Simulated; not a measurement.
# PtCoF6, r2SCAN: a self-consistent calculation at fixed positions

Program: an electronic-structure code (development build), plane waves with its own PAW datasets. The cell is strained, with displaced atoms. It was generated, and needn't be a real material.

## Input

Lengths are in Å, energies in eV and positions fractional. Keys for the starting density, mixing and convergence are left out.

```yaml
crystal:
  lattice:
    - [5.161623, -0.012836, -0.034181]
    - [-2.591928, 4.428681, 0.050934]
    - [-0.024058, -2.912193, 4.421155]
  atoms:
    - { symbol: Pt, position: [0.971292, 0.954556, 0.999072] }
    - { symbol: Co, position: [0.493632, 0.995211, 0.446089] }
    - { symbol: F, position: [0.241682, 0.870075, 0.755653] }
    - { symbol: F, position: [0.856529, 0.114057, 0.787631] }
    - { symbol: F, position: [0.645312, 0.521624, 0.755947] }
    - { symbol: F, position: [0.729919, 0.063228, 0.203142] }
    - { symbol: F, position: [0.110212, 0.866828, 0.244057] }
    - { symbol: F, position: [0.356877, 0.455132, 0.218238] }
kpoints:
  mp_grid: { grid: [4, 5, 4], shift: [0.0, 0.5, 0.5] }
magnetization:
  spin_polarized: true
scf:
  occupations: { method: cold, width: 0.0611 }
hamiltonian:
  pseudopotentials: { kind: paw }
  xc: r2scan
basis:
  ecutwfc: 500
```

## Result

- Free energy: -22521.6757 eV per cell, -2815.2095 eV per atom (its zero depends on the PAW datasets)
- Energy extrapolated to zero smearing: -22521.6757 eV per cell
- Valence electrons: 77
- k-points at the start of the run: 40
- Spin: collinear
- Total spin moment of the cell: about 3.0 μB

Electrons near each atom are the smooth valence density's integral over a sphere (radii in Å: Pt 1.40, Co 1.39, F 0.96). The spheres may overlap, only waves up to 11 Å⁻¹ are summed, and the values aren't ionic charges. The spin moments are the program's own, from other spheres that don't overlap.

| Atom | Electrons | Spin moment, μB |
|---|---|---|
| Pt 1 | 18.61 | 0.03 |
| Co 2 | 16.58 | 2.47 |
| F 3 | 6.72 | 0.02 |
| F 4 | 6.77 | 0.02 |
| F 5 | 6.95 | 0.03 |
| F 6 | 6.92 | 0.05 |
| F 7 | 6.89 | 0.04 |
| F 8 | 6.75 | 0.03 |

Long-wave Fourier components of the smooth valence density, as the integral over the cell of the density times exp(-iG·r), in electrons:

| h k l | d, Å | Re | Im |
|---|---|---|---|
| 0 0 1 | 4.443 | 5.44 | -4.38 |
| 1 -1 0 | 4.261 | 1.28 | -1.38 |
| 1 0 0 | 4.215 | -0.44 | 2.65 |
| 0 1 -1 | 4.177 | 1.81 | 7.25 |
| 0 1 0 | 3.712 | 31.7 | 5.57 |
| 1 0 -1 | 3.706 | 31.0 | -0.20 |
| 1 -1 1 | 3.677 | 29.9 | 4.05 |
| 1 -1 -1 | 2.697 | 16.3 | -0.26 |
| 1 0 1 | 2.662 | 14.9 | 7.56 |
| 0 1 -2 | 2.641 | 13.7 | -7.40 |
| 2 -1 0 | 2.581 | 6.08 | 0.39 |
| 1 -2 1 | 2.565 | 7.18 | 1.19 |
| 1 1 -1 | 2.554 | 5.01 | 0.28 |
| 0 1 1 | 2.299 | -1.75 | -3.69 |

This state isn't known to be the ground state.
